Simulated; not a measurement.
# O2S2Pr2Cu2, a composed functional: a self-consistent calculation at fixed positions

Program: an electronic-structure code (development build), plane waves with its own PAW datasets. The cell is a slab in vacuum. It was generated, and needn't be a real material.

## Input

Lengths are in Å, energies in eV and positions fractional. Keys for the starting density, mixing and convergence are left out.

```yaml
crystal:
  lattice:
    - [4.044614, 0.0, 0.0]
    - [-0.034242, 3.990126, 0.0]
    - [0.0, 0.0, 19.203604]
  atoms:
    - { symbol: O, position: [0.663009, 0.209205, 0.393865] }
    - { symbol: O, position: [0.154126, 0.704591, 0.399332] }
    - { symbol: S, position: [0.202438, 0.214765, 0.248128] }
    - { symbol: S, position: [0.720898, 0.76631, 0.109093] }
    - { symbol: Pr, position: [0.238295, 0.238869, 0.025228], spin: 2.0 }
    - { symbol: Pr, position: [0.691283, 0.727988, 0.33052], spin: 2.0 }
    - { symbol: Cu, position: [0.719382, 0.206013, 0.177914], spin: 1.0 }
    - { symbol: Cu, position: [0.205523, 0.728311, 0.183319], spin: 1.0 }
kpoints:
  mp_grid: { grid: [5, 5, 1], shift: [0.0, 0.5, 0.0] }
magnetization:
  spin_polarized: true
scf:
  occupations: { method: fermi_dirac }
hamiltonian:
  pseudopotentials: { kind: paw }
  xc: { exchange: r2scan, correlation: pbe }
basis:
  ecutwfc: 500
```

## Result

- Free energy: -30108.4396 eV per cell, -3763.5550 eV per atom (its zero depends on the PAW datasets)
- Energy extrapolated to zero smearing: -30108.3558 eV per cell
- Valence electrons: 88
- k-points at the start of the run: 13
- Spin: collinear
- Total spin moment of the cell: about 4.0 μB

Electrons near each atom are the smooth valence density's integral over a sphere (radii in Å: O 0.95, S 1.32, Pr 1.40, Cu 1.40). The spheres may overlap, only waves up to 11 Å⁻¹ are summed, and the values aren't ionic charges. The spin moments are the program's own, from other spheres that don't overlap.

| Atom | Electrons | Spin moment, μB |
|---|---|---|
| O 1 | 5.45 | -0.72 |
| O 2 | 5.39 | -0.88 |
| S 3 | 5.47 | -0.01 |
| S 4 | 5.48 | 0.00 |
| Pr 5 | 10.44 | 2.82 |
| Pr 6 | 10.39 | 1.78 |
| Cu 7 | 18.63 | -0.01 |
| Cu 8 | 18.57 | -0.01 |

Long-wave Fourier components of the smooth valence density, as the integral over the cell of the density times exp(-iG·r), in electrons:

| h k l | d, Å | Re | Im |
|---|---|---|---|
| 0 0 1 | 19.204 | 17.2 | -64.0 |
| 0 0 2 | 9.602 | -19.9 | -16.3 |
| 0 0 3 | 6.401 | -13.1 | -5.16 |
| 0 0 4 | 4.801 | -11.3 | 23.9 |
| 1 0 0 | 4.045 | -0.20 | 0.16 |
| 0 1 0 | 3.990 | 2.82 | 0.46 |
| 1 0 1 | 3.958 | 5.59 | -7.24 |
| 1 0 -1 | 3.958 | -2.42 | -7.80 |
| 0 1 1 | 3.907 | 6.97 | -10.7 |
| 0 1 -1 | 3.907 | -1.95 | -6.31 |
| 0 0 5 | 3.841 | 33.8 | 17.3 |
| 1 0 2 | 3.727 | -4.15 | -8.41 |
| 1 0 -2 | 3.727 | 3.90 | -3.47 |
| 0 1 2 | 3.685 | -6.17 | -10.4 |

This state isn't known to be the ground state. An open f shell has many self-consistent states, and a run often ends in a higher one.
